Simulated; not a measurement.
# SnCo2Fe, r2SCAN: a self-consistent calculation at fixed positions

Program: an electronic-structure code (development build), plane waves with its own PAW datasets. The cell is a known structure type with other elements put in, at an estimated volume. It was generated, and needn't be a real material.

## Input

Lengths are in Å, energies in eV and positions fractional. Keys for the starting density, mixing and convergence are left out.

```yaml
crystal:
  lattice:
    - [0.0, 3.011635, 3.011635]
    - [3.011635, 0.0, 3.011635]
    - [3.011635, 3.011635, 0.0]
  atoms:
    - { symbol: Sn, position: [0.5, 0.5, 0.5] }
    - { symbol: Co, position: [0.25, 0.25, 0.25] }
    - { symbol: Co, position: [0.75, 0.75, 0.75] }
    - { symbol: Fe, position: [0.0, 0.0, 0.0] }
kpoints:
  mp_grid: { grid: [5, 5, 5], shift: [0.0, 0.0, 0.0] }
magnetization:
  spin_polarized: false
scf:
  occupations: { method: methfessel_paxton, width: 0.0672 }
  lower_state_search: "off"
hamiltonian:
  pseudopotentials: { kind: paw }
  xc: r2scan
basis:
  ecutwfc: 500
```

## Result

- Free energy: -20784.6380 eV per cell, -5196.1595 eV per atom (its zero depends on the PAW datasets)
- Energy extrapolated to zero smearing: -20784.6379 eV per cell
- Valence electrons: 64
- k-points at the start of the run: 10
- Spin: not polarised

Electrons near each atom are the smooth valence density's integral over a sphere (radii in Å: Sn 1.40, Co 1.39, Fe 1.40). The spheres may overlap, only waves up to 11 Å⁻¹ are summed, and the values aren't ionic charges.

| Atom | Electrons |
|---|---|
| Sn 1 | 12.59 |
| Co 2 | 16.78 |
| Co 3 | 16.78 |
| Fe 4 | 15.70 |

Long-wave Fourier components of the smooth valence density, as its integral over the cell times exp(-iG·r), in electrons:

| h k l | d, Å | Re | Im |
|---|---|---|---|
| 0 0 1 | 3.478 | 3.22 | 0.00 |
| 0 1 0 | 3.478 | 3.22 | 0.00 |
| 1 0 0 | 3.478 | 3.22 | 0.00 |
| 1 1 1 | 3.478 | 3.22 | 0.00 |
| 0 1 1 | 3.012 | -5.66 | 0.00 |
| 1 0 1 | 3.012 | -5.66 | 0.00 |
| 1 1 0 | 3.012 | -5.66 | 0.00 |
| 0 1 -1 | 2.130 | 34.7 | 0.00 |
| 1 0 -1 | 2.130 | 34.7 | 0.00 |
| 1 1 2 | 2.130 | 34.7 | 0.00 |
| 1 2 1 | 2.130 | 34.7 | 0.00 |
| 1 -1 0 | 2.130 | 34.7 | 0.00 |
| 2 1 1 | 2.130 | 34.7 | 0.00 |
| 0 1 2 | 1.816 | 3.03 | 0.00 |

This state isn't known to be the ground state.
